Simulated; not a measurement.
# ReAg2Cl6, a composed functional: a self-consistent calculation at fixed positions

Program: an electronic-structure code (development build), plane waves with its own PAW datasets. The cell matches entry 4508861 of the Crystallography Open Database, at 1.006 times its volume per atom.

## Input

Lengths are in Å, energies in eV and positions fractional. Keys for the starting density, mixing and convergence are left out.

```yaml
crystal:
  lattice:
    - [6.587159, 0.0, 0.0]
    - [-3.293579, 5.704652, 0.0]
    - [-3.293579, 1.901551, 5.588758]
  atoms:
    - { symbol: Re, position: [0.5, 0.5, 0.5001] }
    - { symbol: Ag, position: [0.7657, 0.2343, 0.297] }
    - { symbol: Ag, position: [0.2343, 0.7657, 0.703] }
    - { symbol: Cl, position: [0.37217, 0.26833, 0.25641] }
    - { symbol: Cl, position: [0.73167, 0.84743, 0.25641] }
    - { symbol: Cl, position: [0.15257, 0.62783, 0.25641] }
    - { symbol: Cl, position: [0.62783, 0.73167, 0.74359] }
    - { symbol: Cl, position: [0.26833, 0.15257, 0.74359] }
    - { symbol: Cl, position: [0.84743, 0.37217, 0.74359] }
kpoints:
  mp_grid: { grid: [4, 4, 3], shift: [0.5, 0.5, 0.5] }
magnetization:
  spin_polarized: false
scf:
  occupations: { method: methfessel_paxton, width: 0.2408 }
  lower_state_search: "off"
hamiltonian:
  pseudopotentials: { kind: paw }
  xc:
    exchange: { pbe: { weight: 1.0, kappa: 0.886, mu: 0.2062 } }
    correlation: pbe
basis:
  ecutwfc: 420
```

## Result

- Free energy: -32481.0916 eV per cell, -3609.0102 eV per atom (its zero depends on the PAW datasets)
- Energy extrapolated to zero smearing: -32481.0806 eV per cell
- Valence electrons: 95
- k-points at the start of the run: 24
- Spin: not polarised

Electrons near each atom are the smooth valence density's integral over a sphere (radii in Å: Re 1.40, Ag 1.40, Cl 1.28). The spheres may overlap, only waves up to 11 Å⁻¹ are summed, and the values aren't ionic charges.

| Atom | Electrons |
|---|---|
| Re 1 | 13.66 |
| Ag 2 | 17.87 |
| Ag 3 | 17.87 |
| Cl 4 | 6.25 |
| Cl 5 | 6.25 |
| Cl 6 | 6.24 |
| Cl 7 | 6.25 |
| Cl 8 | 6.25 |
| Cl 9 | 6.24 |

Long-wave Fourier components of the smooth valence density, as its integral over the cell times exp(-iG·r), in electrons:

| h k l | d, Å | Re | Im |
|---|---|---|---|
| 0 0 1 | 5.589 | -23.3 | 0.01 |
| 0 1 0 | 5.401 | -11.5 | 0.00 |
| 1 0 0 | 5.401 | -11.5 | 0.00 |
| 1 -1 -1 | 5.401 | -11.5 | -0.01 |
| 0 1 1 | 4.716 | -13.9 | -0.01 |
| 1 0 -1 | 4.716 | -13.9 | 0.01 |
| 1 -1 0 | 4.716 | -13.9 | 0.00 |
| 0 1 -1 | 3.378 | 29.9 | 0.01 |
| 1 0 1 | 3.378 | 29.9 | -0.01 |
| 1 -1 -2 | 3.378 | 29.9 | 0.01 |
| 1 1 0 | 3.294 | 25.4 | 0.00 |
| 1 -2 -1 | 3.294 | 25.4 | 0.01 |
| 2 -1 -1 | 3.294 | 25.4 | 0.01 |
| 0 1 2 | 2.891 | 5.10 | 0.01 |

This state isn't known to be the ground state.
